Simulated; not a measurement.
# La3Ni2N3B2, a composed functional: a self-consistent calculation at fixed positions

Program: an electronic-structure code (development build), plane waves with its own PAW datasets. The cell matches entry 1535288 of the Crystallography Open Database, at 0.985 times its volume per atom.

## Input

Lengths are in Å, energies in eV and positions fractional. Keys for the starting density, mixing and convergence are left out.

```yaml
crystal:
  lattice:
    - [-1.85527309, 1.85527309, 10.22899933]
    - [1.85527309, -1.85527309, 10.22899933]
    - [1.85527309, 1.85527309, -10.22899933]
  atoms:
    - { symbol: La, position: [0.37054, 0.37054, 0.0] }
    - { symbol: La, position: [0.62946, 0.62946, 0.0] }
    - { symbol: Ni, position: [0.25, 0.75, 0.5] }
    - { symbol: Ni, position: [0.75, 0.25, 0.5] }
    - { symbol: "N", position: [0.1242, 0.1242, 0.0] }
    - { symbol: "N", position: [0.8758, 0.8758, 0.0] }
    - { symbol: La, position: [0.0, 0.0, 0.0] }
    - { symbol: "N", position: [0.5, 0.5, 0.0] }
    - { symbol: B, position: [0.1937, 0.1937, 0.0] }
    - { symbol: B, position: [0.8063, 0.8063, 0.0] }
kpoints:
  mp_grid: { grid: [5, 5, 7], shift: [0.5, 0.5, 0.0] }
magnetization:
  spin_polarized: false
scf:
  occupations: { method: fermi_dirac }
  lower_state_search: "off"
hamiltonian:
  pseudopotentials: { kind: paw }
  xc: { exchange: { rpw86: 0.63, b88: 0.37 }, correlation: pbesol }
basis:
  ecutwfc: 420
```

## Result

- Free energy: -32139.2533 eV per cell, -3213.9253 eV per atom (its zero depends on the PAW datasets)
- Energy extrapolated to zero smearing: -32139.1748 eV per cell
- Valence electrons: 90
- k-points at the start of the run: 54
- Spin: not polarised

Electrons near each atom are the smooth valence density's integral over a sphere (radii in Å: La 1.40, Ni 1.38, N 1.02, B 1.15). The spheres may overlap, only waves up to 11 Å⁻¹ are summed, and the values aren't ionic charges.

| Atom | Electrons |
|---|---|
| La 1 | 8.37 |
| La 2 | 8.37 |
| Ni 3 | 17.99 |
| Ni 4 | 17.99 |
| N 5 | 5.09 |
| N 6 | 5.09 |
| La 7 | 8.37 |
| N 8 | 4.75 |
| B 9 | 3.50 |
| B 10 | 3.50 |

Long-wave Fourier components of the smooth valence density, as its integral over the cell times exp(-iG·r), in electrons:

| h k l | d, Å | Re | Im |
|---|---|---|---|
| 1 1 -1 | 10.229 | -25.5 | 0.00 |
| 2 2 -2 | 5.114 | 21.5 | 0.00 |
| 1 0 -1 | 3.651 | 0.80 | 0.00 |
| 0 1 0 | 3.651 | 0.80 | 0.00 |
| 0 1 -1 | 3.651 | 0.80 | 0.00 |
| 1 0 0 | 3.651 | 0.80 | 0.00 |
| 3 3 -3 | 3.410 | -16.9 | 0.00 |
| 2 1 -2 | 3.259 | 0.11 | 0.00 |
| 1 2 -2 | 3.259 | 0.11 | 0.00 |
| 1 2 -1 | 3.259 | 0.11 | 0.00 |
| 2 1 -1 | 3.259 | 0.11 | 0.00 |
| 2 3 -3 | 2.749 | 1.87 | 0.00 |
| 3 2 -3 | 2.749 | 1.87 | 0.00 |
| 2 3 -2 | 2.749 | 1.87 | 0.00 |

This state isn't known to be the ground state.
